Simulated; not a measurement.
# YCl6LiCs2, a composed functional: a self-consistent calculation at fixed positions

Program: an electronic-structure code (development build), plane waves with its own PAW datasets. The cell matches entry 4344486 of the Crystallography Open Database, at 1.036 times its volume per atom.

## Input

Lengths are in Å, energies in eV and positions fractional. Keys for the starting density, mixing and convergence are left out.

```yaml
crystal:
  lattice:
    - [0.0, 5.305357, 5.305357]
    - [5.305357, 0.0, 5.305357]
    - [5.305357, 5.305357, 0.0]
  atoms:
    - { symbol: "Y", position: [0.0, 0.0, 0.0] }
    - { symbol: Cl, position: [0.74954, 0.25046, 0.25046] }
    - { symbol: Cl, position: [0.25046, 0.74954, 0.25046] }
    - { symbol: Cl, position: [0.25046, 0.74954, 0.74954] }
    - { symbol: Cl, position: [0.74954, 0.25046, 0.74954] }
    - { symbol: Cl, position: [0.25046, 0.25046, 0.74954] }
    - { symbol: Cl, position: [0.74954, 0.74954, 0.25046] }
    - { symbol: Li, position: [0.5, 0.5, 0.5] }
    - { symbol: Cs, position: [0.25, 0.25, 0.25] }
    - { symbol: Cs, position: [0.75, 0.75, 0.75] }
kpoints:
  mp_grid: { grid: [2, 2, 2], shift: [0, 0, 0] }
magnetization:
  spin_polarized: false
scf:
  occupations: { method: fermi_dirac }
hamiltonian:
  pseudopotentials: { kind: paw }
  xc:
    exchange: hjs_pbesol
    correlation: pbesol
    exx: { coeff: 0.216, omega: 0.228 }
total_charge: 1
basis:
  ecutwfc: 420
```

## Result

The hybrid ran on the mesh above. Its free energy and density were then corrected to a 3×3×3 mesh, by adding the change that a PBEsol run showed between the two meshes.

- Free energy: -21653.4846 eV per cell, -2165.3485 eV per atom (its zero depends on the PAW datasets)
- Valence electrons: 73
- k-points at the start of the run: 3
- Spin: not polarised

Electrons near each atom are the smooth valence density's integral over a sphere (radii in Å: Y 1.40, Cl 1.28, Li 1.40, Cs 1.40). The spheres may overlap, only waves up to 11 Å⁻¹ are summed, and the values aren't ionic charges.

| Atom | Electrons |
|---|---|
| Y 1 | 8.72 |
| Cl 2 | 6.15 |
| Cl 3 | 6.15 |
| Cl 4 | 6.15 |
| Cl 5 | 6.15 |
| Cl 6 | 6.15 |
| Cl 7 | 6.15 |
| Li 8 | 2.44 |
| Cs 9 | 6.66 |
| Cs 10 | 6.66 |

Long-wave Fourier components of the smooth valence density, as its integral over the cell times exp(-iG·r), in electrons:

| h k l | d, Å | Re | Im |
|---|---|---|---|
| 0 1 0 | 6.126 | 6.10 | 0.00 |
| 1 0 0 | 6.126 | 6.10 | 0.00 |
| 1 1 1 | 6.126 | 6.10 | 0.00 |
| 0 0 1 | 6.126 | 6.10 | 0.00 |
| 0 1 1 | 5.305 | 9.55 | 0.00 |
| 1 0 1 | 5.305 | 9.55 | 0.00 |
| 1 1 0 | 5.305 | 9.55 | 0.00 |
| 1 2 1 | 3.752 | 7.90 | 0.00 |
| 2 1 1 | 3.752 | 7.90 | 0.00 |
| 0 1 -1 | 3.752 | 7.90 | 0.00 |
| 1 0 -1 | 3.752 | 7.90 | 0.00 |
| 1 1 2 | 3.752 | 7.90 | 0.00 |
| 1 -1 0 | 3.752 | 7.90 | 0.00 |
| 0 2 1 | 3.199 | 3.71 | 0.00 |

This state isn't known to be the ground state.
